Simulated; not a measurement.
# DyO6ReBa2, PBE +U: a self-consistent calculation at fixed positions

Program: an electronic-structure code (development build), plane waves with its own PAW datasets. The cell matches entry 1534224 of the Crystallography Open Database, at 0.974 times its volume per atom.

## Input

Lengths are in Å, energies in eV and positions fractional. Keys for the starting density, mixing and convergence are left out.

```yaml
crystal:
  lattice:
    - [0.0, 4.15898431, 4.15898431]
    - [4.15898431, 0.0, 4.15898431]
    - [4.15898431, 4.15898431, 0.0]
  atoms:
    - { symbol: Dy, position: [0.5, 0.5, 0.5], spin: 5.0 }
    - { symbol: O, position: [0.75, 0.25, 0.25] }
    - { symbol: O, position: [0.25, 0.75, 0.25] }
    - { symbol: O, position: [0.25, 0.75, 0.75] }
    - { symbol: O, position: [0.75, 0.25, 0.75] }
    - { symbol: O, position: [0.25, 0.25, 0.75] }
    - { symbol: O, position: [0.75, 0.75, 0.25] }
    - { symbol: Re, position: [0.0, 0.0, 0.0], spin: -2.0 }
    - { symbol: Ba, position: [0.25, 0.25, 0.25] }
    - { symbol: Ba, position: [0.75, 0.75, 0.75] }
kpoints:
  mp_grid: { grid: [4, 4, 4], shift: [0.0, 0.0, 0.0] }
magnetization:
  spin_polarized: true
scf:
  occupations: { method: tetrahedron }
hamiltonian:
  pseudopotentials: { kind: paw }
  xc: pbe
  hubbard:
    projectors: all-electron-ortho-atomic
    sites:
      - { species: Dy, l: f, u_eff: 6.23 }
      - { species: Re, l: d, u_eff: 4.0 }
basis:
  ecutwfc: 420
```

## Result

- Free energy: -36782.0410 eV per cell, -3678.2041 eV per atom (its zero depends on the PAW datasets)
- Valence electrons: 91
- k-points at the start of the run: 36 (the crystal's symmetry wasn't imposed)
- Spin: collinear
- Total spin moment of the cell: about 3.0 μB

Electrons near each atom are the smooth valence density's integral over a sphere (radii in Å: Dy 1.40, O 0.95, Re 1.40, Ba 1.40). The spheres may overlap, only waves up to 11 Å⁻¹ are summed, and the values aren't ionic charges. The spin moments are the program's own, from other spheres that don't overlap.

| Atom | Electrons | Spin moment, μB |
|---|---|---|
| Dy 1 | 18.64 | 4.85 |
| O 2 | 5.71 | -0.01 |
| O 3 | 5.71 | -0.01 |
| O 4 | 5.71 | -0.01 |
| O 5 | 5.71 | -0.01 |
| O 6 | 5.71 | -0.01 |
| O 7 | 5.71 | -0.01 |
| Re 8 | 13.60 | -1.15 |
| Ba 9 | 7.38 | 0.00 |
| Ba 10 | 7.38 | 0.00 |

Long-wave Fourier components of the smooth valence density, as its integral over the cell times exp(-iG·r), in electrons:

| h k l | d, Å | Re | Im |
|---|---|---|---|
| 0 0 1 | 4.802 | -4.84 | 0.00 |
| 0 1 0 | 4.802 | -4.83 | 0.00 |
| 1 0 0 | 4.802 | -4.85 | 0.00 |
| 1 1 1 | 4.802 | -4.84 | 0.00 |
| 0 1 1 | 4.159 | 25.2 | 0.00 |
| 1 0 1 | 4.159 | 25.2 | 0.00 |
| 1 1 0 | 4.159 | 25.2 | 0.00 |
| 0 1 -1 | 2.941 | 18.0 | 0.00 |
| 1 0 -1 | 2.941 | 17.8 | 0.00 |
| 1 1 2 | 2.941 | 17.8 | 0.00 |
| 1 2 1 | 2.941 | 18.0 | 0.00 |
| 1 -1 0 | 2.941 | 18.0 | 0.00 |
| 2 1 1 | 2.941 | 17.8 | 0.00 |
| 1 1 -1 | 2.508 | -4.39 | 0.00 |

This state isn't known to be the ground state. An open f shell has many self-consistent states, and a run often ends in a higher one.
